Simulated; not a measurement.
# Ta2I4O2, HSE06: a self-consistent calculation at fixed positions

Program: an electronic-structure code (development build), plane waves with its own PAW datasets. The cell matches entry 2004011 of the Crystallography Open Database, at 1.042 times its volume per atom.

## Input

Lengths are in Å, energies in eV and positions fractional. Keys for the starting density, mixing and convergence are left out.

```yaml
crystal:
  lattice:
    - [0.0, 3.915845, 0.0]
    - [7.757585, -1.957922, 0.0]
    - [2.002496, 0.0, -7.299855]
  atoms:
    - { symbol: Ta, position: [0.00031, 0.00062, 0.7074] }
    - { symbol: Ta, position: [0.99969, 0.99938, 0.2926] }
    - { symbol: I, position: [0.12782, 0.25564, 0.9322] }
    - { symbol: I, position: [0.87218, 0.74436, 0.0678] }
    - { symbol: I, position: [0.15473, 0.30946, 0.4143] }
    - { symbol: I, position: [0.84527, 0.69054, 0.5857] }
    - { symbol: O, position: [0.4977, 0.9954, 0.707] }
    - { symbol: O, position: [0.5023, 0.0046, 0.293] }
kpoints:
  mp_grid: { grid: [3, 1, 2], shift: [0, 0, 0] }
magnetization:
  spin_polarized: false
scf:
  occupations: { method: fermi_dirac }
hamiltonian:
  pseudopotentials: { kind: paw }
  xc: hse06
basis:
  ecutwfc: 420
```

## Result

The hybrid ran on the mesh above. Its free energy and density were then corrected to a 5×3×3 mesh, by adding the change that a PBE run showed between the two meshes.

- Free energy: -51076.0959 eV per cell, -6384.5120 eV per atom (its zero depends on the PAW datasets)
- Valence electrons: 106
- k-points at the start of the run: 4
- Spin: not polarised

Electrons near each atom are the smooth valence density's integral over a sphere (radii in Å: Ta 1.40, I 1.40, O 0.95). The spheres may overlap, only waves up to 11 Å⁻¹ are summed, and the values aren't ionic charges.

| Atom | Electrons |
|---|---|
| Ta 1 | 11.24 |
| Ta 2 | 11.24 |
| I 3 | 15.14 |
| I 4 | 15.14 |
| I 5 | 15.16 |
| I 6 | 15.16 |
| O 7 | 5.78 |
| O 8 | 5.78 |

Long-wave Fourier components of the smooth valence density, as the integral over the cell of the density times exp(-iG·r), in electrons:

| h k l | d, Å | Re | Im |
|---|---|---|---|
| 0 1 0 | 7.481 | 21.8 | 0.00 |
| 0 0 1 | 7.300 | -7.37 | 0.00 |
| 0 1 1 | 6.092 | -2.52 | 0.00 |
| 0 1 -1 | 4.646 | 1.58 | 0.00 |
| 1 0 0 | 3.788 | 36.1 | 0.00 |
| 1 -1 0 | 3.788 | 36.1 | 0.00 |
| 0 2 1 | 3.757 | -6.43 | 0.00 |
| 0 2 0 | 3.741 | -15.5 | 0.00 |
| 0 1 2 | 3.687 | 10.8 | 0.00 |
| 0 0 2 | 3.650 | 4.91 | 0.00 |
| 1 -1 -1 | 3.458 | -0.73 | 0.00 |
| 1 0 1 | 3.458 | -0.73 | 0.00 |
| 1 -1 1 | 3.274 | 4.46 | 0.00 |
| 1 0 -1 | 3.274 | 4.47 | 0.00 |

This state isn't known to be the ground state.
